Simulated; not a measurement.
# Na2Ho2Se4, PBE +U: a self-consistent calculation at fixed positions

Program: an electronic-structure code (development build), plane waves with its own PAW datasets. The cell is a known structure type with other elements put in, at an estimated volume. It was generated, and needn't be a real material.

## Input

Lengths are in Å, energies in eV and positions fractional. Keys for the starting density, mixing and convergence are left out.

```yaml
crystal:
  lattice:
    - [2.049962, 3.550636, 0.0]
    - [-2.049962, 3.550636, 0.0]
    - [0.0, -4.734174, 13.995202]
  atoms:
    - { symbol: Na, position: [0.0, 0.0, 0.0] }
    - { symbol: Na, position: [0.0, 0.0, 0.5] }
    - { symbol: Ho, position: [0.5, 0.5, 0.25], spin: 4.0 }
    - { symbol: Ho, position: [0.5, 0.5, 0.75], spin: -4.0 }
    - { symbol: Se, position: [0.24238, 0.24238, 0.36357] }
    - { symbol: Se, position: [0.24238, 0.24238, 0.86357] }
    - { symbol: Se, position: [0.75762, 0.75762, 0.13643] }
    - { symbol: Se, position: [0.75762, 0.75762, 0.63643] }
kpoints:
  mp_grid: { grid: [5, 5, 2], shift: [0.0, 0.0, 0.5] }
magnetization:
  spin_polarized: true
scf:
  occupations: { method: gaussian, width: 0.0342 }
hamiltonian:
  pseudopotentials: { kind: paw }
  xc: pbe
  hubbard:
    projectors: atomic
    sites: [{ species: Ho, l: f, u: 4.22, j: 0.45 }]
    double_counting: amf
basis:
  ecutwfc: 420
```

## Result

- Free energy: -47508.4187 eV per cell, -5938.5523 eV per atom (its zero depends on the PAW datasets)
- Energy extrapolated to zero smearing: -47508.4187 eV per cell
- Valence electrons: 124
- k-points at the start of the run: 25 (the crystal's symmetry wasn't imposed)
- Spin: collinear, with every site's spin moment under 0.01 μB

Electrons near each atom are the smooth valence density's integral over a sphere (radii in Å: Na 1.40, Ho 1.40, Se 1.40). The spheres may overlap, only waves up to 11 Å⁻¹ are summed, and the values aren't ionic charges.

| Atom | Electrons |
|---|---|
| Na 1 | 8.23 |
| Na 2 | 8.23 |
| Ho 3 | 18.70 |
| Ho 4 | 18.70 |
| Se 5 | 15.12 |
| Se 6 | 15.12 |
| Se 7 | 15.12 |
| Se 8 | 15.12 |

Long-wave Fourier components of the smooth valence density, as its integral over the cell times exp(-iG·r), in electrons:

| h k l | d, Å | Re | Im |
|---|---|---|---|
| 0 0 2 | 6.998 | -29.6 | 0.00 |
| 1 0 0 | 3.501 | -13.0 | 0.00 |
| 0 1 0 | 3.501 | -13.0 | 0.00 |
| 1 1 -2 | 3.501 | -13.0 | 0.00 |
| 0 0 4 | 3.499 | -2.55 | 0.00 |
| 1 0 -2 | 3.363 | -4.16 | 0.00 |
| 0 1 -2 | 3.363 | -4.16 | 0.00 |
| 1 1 0 | 3.363 | -4.17 | 0.00 |
| 0 1 2 | 2.941 | 81.9 | 0.00 |
| 1 0 2 | 2.941 | 81.9 | 0.00 |
| 1 1 -4 | 2.941 | 81.9 | 0.00 |
| 1 1 2 | 2.711 | -2.40 | 0.00 |
| 0 1 -4 | 2.711 | -2.40 | 0.00 |
| 1 0 -4 | 2.711 | -2.40 | 0.00 |

This state isn't known to be the ground state. An open f shell has many self-consistent states, and a run often ends in a higher one.
